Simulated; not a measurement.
# SnB2O6Mg, a composed functional: a self-consistent calculation at fixed positions

Program: an electronic-structure code (development build), plane waves with its own PAW datasets. The cell is strained, with displaced atoms. It was generated, and needn't be a real material.

## Input

Lengths are in Å, energies in eV and positions fractional. Keys for the starting density, mixing and convergence are left out.

```yaml
crystal:
  lattice:
    - [2.467213, 4.180886, -0.086328]
    - [-2.42561, 4.156866, 0.067519]
    - [-2.602139, 1.366131, 5.122682]
  atoms:
    - { symbol: Sn, position: [0.499556, 0.000224, 0.500014] }
    - { symbol: B, position: [0.27457, 0.452018, 0.813878] }
    - { symbol: B, position: [0.729577, 0.541148, 0.189355] }
    - { symbol: O, position: [0.533541, 0.23673, 0.739265] }
    - { symbol: O, position: [0.231765, 0.786921, 0.739257] }
    - { symbol: O, position: [0.980501, 0.492265, 0.736099] }
    - { symbol: O, position: [0.478905, 0.753366, 0.268239] }
    - { symbol: O, position: [0.773163, 0.204267, 0.269113] }
    - { symbol: O, position: [0.021742, 0.499184, 0.263612] }
    - { symbol: Mg, position: [0.996972, 0.996843, 0.001162] }
kpoints:
  mp_grid: { grid: [5, 5, 4], shift: [0.5, 0.0, 0.0] }
magnetization:
  spin_polarized: false
scf:
  occupations: { method: fermi_dirac }
  lower_state_search: "off"
hamiltonian:
  pseudopotentials: { kind: paw }
  xc: { exchange: { rpw86: 0.75, slater: 0.25 }, correlation: lda }
basis:
  ecutwfc: 420
```

## Result

- Free energy: -11774.5285 eV per cell, -1177.4529 eV per atom (its zero depends on the PAW datasets)
- Energy extrapolated to zero smearing: -11774.5285 eV per cell
- Valence electrons: 66
- k-points at the start of the run: 51
- Spin: not polarised

Electrons near each atom are the smooth valence density's integral over a sphere (radii in Å: Sn 1.40, B 1.15, O 0.95, Mg 1.40). The spheres may overlap, only waves up to 11 Å⁻¹ are summed, and the values aren't ionic charges.

| Atom | Electrons |
|---|---|
| Sn 1 | 12.16 |
| B 2 | 5.15 |
| B 3 | 5.26 |
| O 4 | 5.85 |
| O 5 | 5.87 |
| O 6 | 5.89 |
| O 7 | 5.85 |
| O 8 | 5.87 |
| O 9 | 5.92 |
| Mg 10 | 9.23 |

Long-wave Fourier components of the smooth valence density, as the integral over the cell of the density times exp(-iG·r), in electrons:

| h k l | d, Å | Re | Im |
|---|---|---|---|
| 0 0 1 | 5.041 | -3.97 | -0.02 |
| 0 1 1 | 4.100 | -1.04 | 0.20 |
| 1 1 0 | 4.023 | -0.97 | 0.20 |
| 1 0 0 | 4.017 | -0.82 | 0.44 |
| 1 0 -1 | 3.787 | 7.03 | 0.08 |
| 1 1 1 | 3.644 | 6.65 | 0.62 |
| 0 1 0 | 3.591 | 7.01 | -0.10 |
| 0 1 2 | 2.886 | 22.6 | 0.33 |
| 1 1 -1 | 2.806 | 22.3 | 0.41 |
| 1 0 1 | 2.743 | 21.8 | -0.23 |
| 1 0 -2 | 2.530 | -1.35 | 0.34 |
| 0 0 2 | 2.521 | -11.5 | 0.70 |
| 1 1 2 | 2.443 | -1.03 | 0.61 |
| 1 -1 -1 | 2.443 | 4.95 | 0.42 |

This state isn't known to be the ground state.
